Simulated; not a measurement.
# S6P2Tl, PBE: a self-consistent calculation at fixed positions

Program: an electronic-structure code (development build), plane waves with its own PAW datasets. The cell is a crystal's, with a point defect. It was generated, and needn't be a real material.

## Input

Lengths are in Å, energies in eV and positions fractional. Keys for the starting density, mixing and convergence are left out.

```yaml
crystal:
  lattice:
    - [0.089399, 6.888907, -0.011784]
    - [3.921461, -3.400719, 4.482055]
    - [4.070335, 3.503609, -4.534362]
  atoms:
    - { symbol: S, position: [0.488668, 0.285238, 0.33576] }
    - { symbol: S, position: [0.516339, 0.694904, 0.683052] }
    - { symbol: P, position: [0.306239, 0.347627, 0.698798] }
    - { symbol: P, position: [0.655553, 0.676546, 0.34281] }
    - { symbol: Tl, position: [0.030125, 0.707954, 0.715887] }
    - { symbol: S, position: [0.390896, 0.169007, 0.827083] }
    - { symbol: S, position: [0.016476, 0.280497, 0.767248] }
    - { symbol: S, position: [0.521564, 0.738383, 0.217262] }
    - { symbol: S, position: [0.027385, 0.833302, 0.255416] }
kpoints:
  mp_grid: { grid: [4, 3, 3], shift: [0.0, 0.5, 0.5] }
magnetization:
  spin_polarized: false
scf:
  occupations: { method: methfessel_paxton, width: 0.0117 }
  lower_state_search: "off"
hamiltonian:
  pseudopotentials: { kind: paw }
  xc: pbe
total_charge: 1
basis:
  ecutwfc: 420
```

## Result

- Free energy: -18368.7160 eV per cell, -2040.9684 eV per atom (its zero depends on the PAW datasets)
- Energy extrapolated to zero smearing: -18368.7160 eV per cell
- Valence electrons: 58
- k-points at the start of the run: 19
- Spin: not polarised

Electrons near each atom are the smooth valence density's integral over a sphere (radii in Å: S 1.32, P 1.39, Tl 1.40). The spheres may overlap, only waves up to 11 Å⁻¹ are summed, and the values aren't ionic charges.

| Atom | Electrons |
|---|---|
| S 1 | 5.18 |
| S 2 | 5.53 |
| P 3 | 6.08 |
| P 4 | 5.69 |
| Tl 5 | 11.08 |
| S 6 | 5.09 |
| S 7 | 5.88 |
| S 8 | 5.55 |
| S 9 | 5.17 |

Long-wave Fourier components of the smooth valence density, as its integral over the cell times exp(-iG·r), in electrons:

| h k l | d, Å | Re | Im |
|---|---|---|---|
| 0 0 1 | 6.015 | -6.38 | 10.6 |
| 0 1 0 | 5.938 | -5.77 | 10.4 |
| 1 -1 1 | 5.479 | -2.39 | -4.21 |
| 1 0 0 | 5.462 | -1.05 | -5.78 |
| 1 0 1 | 5.284 | 10.8 | 9.97 |
| 1 -1 0 | 5.151 | 8.34 | -7.67 |
| 0 1 -1 | 4.502 | 0.04 | 0.63 |
| 0 1 1 | 3.995 | 6.04 | -7.09 |
| 1 -1 2 | 3.446 | 2.71 | 6.12 |
| 2 -1 1 | 3.444 | 4.93 | -3.99 |
| 1 1 0 | 3.408 | -3.72 | 5.14 |
| 1 0 -1 | 3.400 | -5.72 | -9.37 |
| 1 -2 1 | 3.380 | -4.48 | -9.24 |
| 1 0 2 | 3.272 | -5.31 | -0.39 |

This state isn't known to be the ground state.
